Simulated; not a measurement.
# C6NH7, r2SCAN: a self-consistent calculation at fixed positions

Program: an electronic-structure code (development build), plane waves with its own PAW datasets. The system is an isolated atom, molecule or cluster in a periodic box.

## Input

Lengths are in Å, energies in eV and positions fractional. Keys for the starting density, mixing and convergence are left out.

```yaml
crystal:
  lattice:
    - [13.203623, 0.0, 0.0]
    - [0.0, 15.759782, 0.0]
    - [0.0, 0.0, 15.104954]
  atoms:
    - { symbol: C, position: [0.453821777, 0.547832163, 0.461049453] }
    - { symbol: C, position: [0.416877244, 0.478557857, 0.410332324] }
    - { symbol: "N", position: [0.410466095, 0.401812778, 0.443904387] }
    - { symbol: C, position: [0.442394298, 0.391353393, 0.540585375] }
    - { symbol: C, position: [0.467924358, 0.451757, 0.583426178] }
    - { symbol: C, position: [0.483153478, 0.534709406, 0.540278743] }
    - { symbol: C, position: [0.523681266, 0.608639412, 0.594866464] }
    - { symbol: H, position: [0.464074669, 0.604363852, 0.419167705] }
    - { symbol: H, position: [0.393203061, 0.488473554, 0.343708753] }
    - { symbol: H, position: [0.429822028, 0.329427464, 0.559525588] }
    - { symbol: H, position: [0.50075714, 0.444920915, 0.650230331] }
    - { symbol: H, position: [0.606796939, 0.598832358, 0.618125048] }
    - { symbol: H, position: [0.519689925, 0.670572536, 0.559024041] }
    - { symbol: H, position: [0.480724818, 0.62112079, 0.656291247] }
kpoints:
  mp_grid: { grid: [1, 1, 1], shift: [0.0, 0.0, 0.0] }
magnetization:
  spin_polarized: false
scf:
  occupations: { method: gaussian, width: 0.016 }
  lower_state_search: "off"
hamiltonian:
  pseudopotentials: { kind: paw }
  xc: r2scan
basis:
  ecutwfc: 500
```

## Result

- Free energy: -2004.6202 eV per cell, -143.1872 eV per atom (its zero depends on the PAW datasets)
- Energy extrapolated to zero smearing: -2004.6202 eV per cell
- Valence electrons: 36
- k-points at the start of the run: 1
- Spin: not polarised

Electrons near each atom are the smooth valence density's integral over a sphere (radii in Å: C 1.06, N 1.02, H 0.66). The spheres may overlap, only waves up to 11 Å⁻¹ are summed, and the values aren't ionic charges.

| Atom | Electrons |
|---|---|
| C 1 | 4.91 |
| C 2 | 4.88 |
| N 3 | 5.26 |
| C 4 | 4.94 |
| C 5 | 4.99 |
| C 6 | 4.82 |
| C 7 | 4.52 |
| H 8 | 0.86 |
| H 9 | 0.91 |
| H 10 | 0.95 |
| H 11 | 0.86 |
| H 12 | 0.79 |
| H 13 | 0.85 |
| H 14 | 0.86 |

Long-wave Fourier components of the smooth valence density, as its integral over the cell times exp(-iG·r), in electrons:

| h k l | d, Å | Re | Im |
|---|---|---|---|
| 0 1 0 | 15.760 | -30.4 | -1.24 |
| 0 0 1 | 15.105 | -31.0 | 2.97 |
| 1 0 0 | 13.204 | -32.6 | -8.34 |
| 0 1 1 | 10.905 | 24.3 | -0.35 |
| 0 1 -1 | 10.905 | 28.1 | 3.41 |
| 1 1 0 | 10.121 | 24.1 | 7.90 |
| 1 -1 0 | 10.121 | 31.0 | 6.66 |
| 1 0 1 | 9.941 | 25.7 | 4.08 |
| 1 0 -1 | 9.941 | 30.6 | 10.8 |
| 1 1 1 | 8.408 | -16.8 | -5.33 |
| 1 1 -1 | 8.408 | -24.6 | -9.42 |
| 1 -1 1 | 8.408 | -26.3 | -2.99 |
| 1 -1 -1 | 8.408 | -27.4 | -8.00 |
| 0 2 0 | 7.880 | 17.2 | 2.05 |

This state isn't known to be the ground state.
